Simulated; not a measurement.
# Yb4Co4Al4, PBE: a self-consistent calculation at fixed positions

Program: an electronic-structure code (development build), plane waves with its own PAW datasets. The cell is a known structure type with other elements put in, then strained and with its atoms displaced. It was generated, and needn't be a real material.

## Input

Lengths are in Å, energies in eV and positions fractional. Keys for the starting density, mixing and convergence are left out.

```yaml
crystal:
  lattice:
    - [6.637915, 0.053561, -0.022944]
    - [0.032686, 4.100486, 0.014265]
    - [-0.026785, 0.027288, 7.740087]
  atoms:
    - { symbol: Yb, position: [0.030881, 0.199996, 0.685478] }
    - { symbol: Yb, position: [0.436187, 0.754097, 0.206008] }
    - { symbol: Yb, position: [0.547863, 0.274633, 0.854752] }
    - { symbol: Yb, position: [0.988944, 0.77205, 0.311914] }
    - { symbol: Co, position: [0.261345, 0.163595, 0.384458] }
    - { symbol: Co, position: [0.262419, 0.72653, 0.872538] }
    - { symbol: Co, position: [0.757464, 0.238426, 0.110964] }
    - { symbol: Co, position: [0.723931, 0.733964, 0.605252] }
    - { symbol: Al, position: [0.168206, 0.24948, 0.095643] }
    - { symbol: Al, position: [0.410082, 0.7271, 0.537316] }
    - { symbol: Al, position: [0.670022, 0.241518, 0.423071] }
    - { symbol: Al, position: [0.83994, 0.793439, 0.961192] }
kpoints:
  mp_grid: { grid: [3, 5, 3], shift: [0.0, 0.0, 0.0] }
magnetization:
  spin_polarized: false
scf:
  occupations: { method: fermi_dirac }
  lower_state_search: "off"
hamiltonian:
  pseudopotentials: { kind: paw }
  xc: pbe
basis:
  ecutwfc: 420
```

## Result

- Free energy: -77835.4850 eV per cell, -6486.2904 eV per atom (its zero depends on the PAW datasets)
- Energy extrapolated to zero smearing: -77835.1683 eV per cell
- Valence electrons: 176
- k-points at the start of the run: 23
- Spin: not polarised

Electrons near each atom are the smooth valence density's integral over a sphere (radii in Å: Yb 1.40, Co 1.39, Al 1.40). The spheres may overlap, only waves up to 11 Å⁻¹ are summed, and the values aren't ionic charges.

| Atom | Electrons |
|---|---|
| Yb 1 | 22.08 |
| Yb 2 | 22.39 |
| Yb 3 | 22.27 |
| Yb 4 | 22.28 |
| Co 5 | 17.02 |
| Co 6 | 16.55 |
| Co 7 | 16.92 |
| Co 8 | 16.82 |
| Al 9 | 2.28 |
| Al 10 | 2.52 |
| Al 11 | 2.27 |
| Al 12 | 2.30 |

Long-wave Fourier components of the smooth valence density, as its integral over the cell times exp(-iG·r), in electrons:

| h k l | d, Å | Re | Im |
|---|---|---|---|
| 0 0 1 | 7.740 | 1.13 | -4.93 |
| 1 0 0 | 6.637 | -2.68 | -4.18 |
| 1 0 -1 | 5.056 | -20.0 | 2.99 |
| 1 0 1 | 5.021 | -33.1 | 2.77 |
| 0 1 0 | 4.100 | 11.4 | 2.86 |
| 0 0 2 | 3.870 | -36.5 | 8.32 |
| 0 1 1 | 3.634 | 18.6 | -16.7 |
| 0 1 -1 | 3.612 | -37.1 | -1.56 |
| 1 1 0 | 3.514 | 19.7 | -8.99 |
| 1 -1 0 | 3.463 | 0.77 | -4.92 |
| 1 0 -2 | 3.353 | -46.0 | 19.4 |
| 1 0 2 | 3.333 | 31.7 | 2.26 |
| 2 0 0 | 3.319 | 6.73 | -0.50 |
| 1 1 1 | 3.202 | 42.5 | 15.6 |

This state isn't known to be the ground state.
